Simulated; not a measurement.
# Na4Cl4, r2SCAN: a self-consistent calculation at fixed positions

Program: an electronic-structure code (development build), plane waves with its own PAW datasets. The cell is strained, with displaced atoms. It was generated, and needn't be a real material.

## Input

Lengths are in Å, energies in eV and positions fractional. Keys for the starting density, mixing and convergence are left out.

```yaml
crystal:
  lattice:
    - [-2.906702, 5.972, 2.983402]
    - [2.956394, -2.961226, 5.966949]
    - [2.831035, 2.925707, 0.04492]
  atoms:
    - { symbol: Na, position: [0.99067, 0.995195, 0.019301] }
    - { symbol: Na, position: [0.995639, 0.475117, 0.494031] }
    - { symbol: Na, position: [0.511757, 0.784335, 0.709544] }
    - { symbol: Na, position: [0.471749, 0.23496, 0.243683] }
    - { symbol: Cl, position: [0.250971, 0.384307, 0.861697] }
    - { symbol: Cl, position: [0.235272, 0.857997, 0.389811] }
    - { symbol: Cl, position: [0.736089, 0.136766, 0.62718] }
    - { symbol: Cl, position: [0.772825, 0.634774, 0.114751] }
kpoints:
  mp_grid: { grid: [3, 3, 5], shift: [0.5, 0.5, 0.5] }
magnetization:
  spin_polarized: false
scf:
  occupations: { method: fermi_dirac }
  lower_state_search: "off"
hamiltonian:
  pseudopotentials: { kind: paw }
  xc: r2scan
basis:
  ecutwfc: 500
```

## Result

- Free energy: -10304.8818 eV per cell, -1288.1102 eV per atom (its zero depends on the PAW datasets)
- Energy extrapolated to zero smearing: -10304.8818 eV per cell
- Valence electrons: 64
- k-points at the start of the run: 23
- Spin: not polarised

Electrons near each atom are the smooth valence density's integral over a sphere (radii in Å: Na 1.40, Cl 1.28). The spheres may overlap, only waves up to 11 Å⁻¹ are summed, and the values aren't ionic charges.

| Atom | Electrons |
|---|---|
| Na 1 | 8.17 |
| Na 2 | 8.20 |
| Na 3 | 8.17 |
| Na 4 | 8.18 |
| Cl 5 | 6.23 |
| Cl 6 | 6.23 |
| Cl 7 | 6.24 |
| Cl 8 | 6.22 |

Long-wave Fourier components of the smooth valence density, as its integral over the cell times exp(-iG·r), in electrons:

| h k l | d, Å | Re | Im |
|---|---|---|---|
| 0 1 0 | 7.184 | 1.77 | -0.47 |
| 1 0 0 | 6.809 | 1.04 | -0.20 |
| 1 -1 0 | 5.418 | -1.63 | 0.36 |
| 1 1 0 | 4.573 | -3.96 | 1.29 |
| 1 0 1 | 3.941 | 0.54 | -1.23 |
| 0 0 1 | 3.857 | -1.91 | -0.52 |
| 0 2 0 | 3.592 | -1.20 | 4.21 |
| 1 -1 1 | 3.519 | 0.99 | -4.90 |
| 0 1 1 | 3.476 | 0.45 | -0.51 |
| 1 -2 0 | 3.423 | 10.5 | -0.48 |
| 2 0 0 | 3.405 | 10.8 | 2.34 |
| 1 1 1 | 3.394 | 10.7 | 3.27 |
| 0 1 -1 | 3.325 | 10.6 | -0.37 |
| 2 -1 0 | 3.299 | -0.04 | -0.33 |

This state isn't known to be the ground state.
